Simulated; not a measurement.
# Nd2Ge6Cr2, r2SCAN: a self-consistent calculation at fixed positions

Program: an electronic-structure code (development build), plane waves with its own PAW datasets. The cell is strained, with displaced atoms. It was generated, and needn't be a real material.

## Input

Lengths are in Å, energies in eV and positions fractional. Keys for the starting density, mixing and convergence are left out.

```yaml
crystal:
  lattice:
    - [6.136115, 0.01619, 0.015547]
    - [-3.054037, 5.299949, -0.00029]
    - [0.014443, 0.008027, 5.723519]
  atoms:
    - { symbol: Nd, position: [0.344463, 0.656792, 0.750606] }
    - { symbol: Nd, position: [0.688991, 0.360488, 0.236427] }
    - { symbol: Ge, position: [0.185214, 0.39953, 0.242429] }
    - { symbol: Ge, position: [0.811756, 0.170022, 0.765837] }
    - { symbol: Ge, position: [0.622166, 0.816207, 0.257535] }
    - { symbol: Ge, position: [0.765552, 0.618774, 0.714615] }
    - { symbol: Ge, position: [0.152452, 0.770974, 0.257816] }
    - { symbol: Ge, position: [0.373847, 0.156537, 0.75817] }
    - { symbol: Cr, position: [0.975212, 0.007125, 0.015638] }
    - { symbol: Cr, position: [0.977115, 0.969007, 0.507267] }
kpoints:
  mp_grid: { grid: [4, 4, 3], shift: [0.5, 0.0, 0.0] }
magnetization:
  spin_polarized: false
scf:
  occupations: { method: fermi_dirac }
  lower_state_search: standard
hamiltonian:
  pseudopotentials: { kind: paw }
  xc: r2scan
basis:
  ecutwfc: 500
```

## Result

- Free energy: -47269.8820 eV per cell, -4726.9882 eV per atom (its zero depends on the PAW datasets)
- Energy extrapolated to zero smearing: -47269.4813 eV per cell
- Valence electrons: 140
- k-points at the start of the run: 24
- Spin: not polarised

Electrons near each atom are the smooth valence density's integral over a sphere (radii in Å: Nd 1.40, Ge 1.40, Cr 1.40). The spheres may overlap, only waves up to 11 Å⁻¹ are summed, and the values aren't ionic charges.

| Atom | Electrons |
|---|---|
| Nd 1 | 11.62 |
| Nd 2 | 11.62 |
| Ge 3 | 13.19 |
| Ge 4 | 13.22 |
| Ge 5 | 13.24 |
| Ge 6 | 13.25 |
| Ge 7 | 13.21 |
| Ge 8 | 13.05 |
| Cr 9 | 13.70 |
| Cr 10 | 13.74 |

Long-wave Fourier components of the smooth valence density, as its integral over the cell times exp(-iG·r), in electrons:

| h k l | d, Å | Re | Im |
|---|---|---|---|
| 0 0 1 | 5.723 | -0.54 | -0.94 |
| 1 0 0 | 5.325 | 14.5 | 6.76 |
| 0 1 0 | 5.308 | 11.8 | 6.03 |
| 1 -1 0 | 5.300 | 15.2 | 5.19 |
| 1 0 1 | 3.910 | -9.61 | -8.97 |
| 0 1 1 | 3.897 | 13.7 | -0.92 |
| 1 -1 1 | 3.895 | 6.84 | 8.72 |
| 1 0 -1 | 3.887 | 9.02 | 6.12 |
| 0 1 -1 | 3.886 | -10.5 | -14.2 |
| 1 -1 -1 | 3.883 | -11.5 | 0.81 |
| 1 1 0 | 3.072 | 15.4 | 4.39 |
| 2 -1 0 | 3.068 | 13.4 | 9.33 |
| 1 -2 0 | 3.058 | 16.0 | -3.15 |
| 0 0 2 | 2.862 | -49.3 | -3.97 |

This state isn't known to be the ground state.
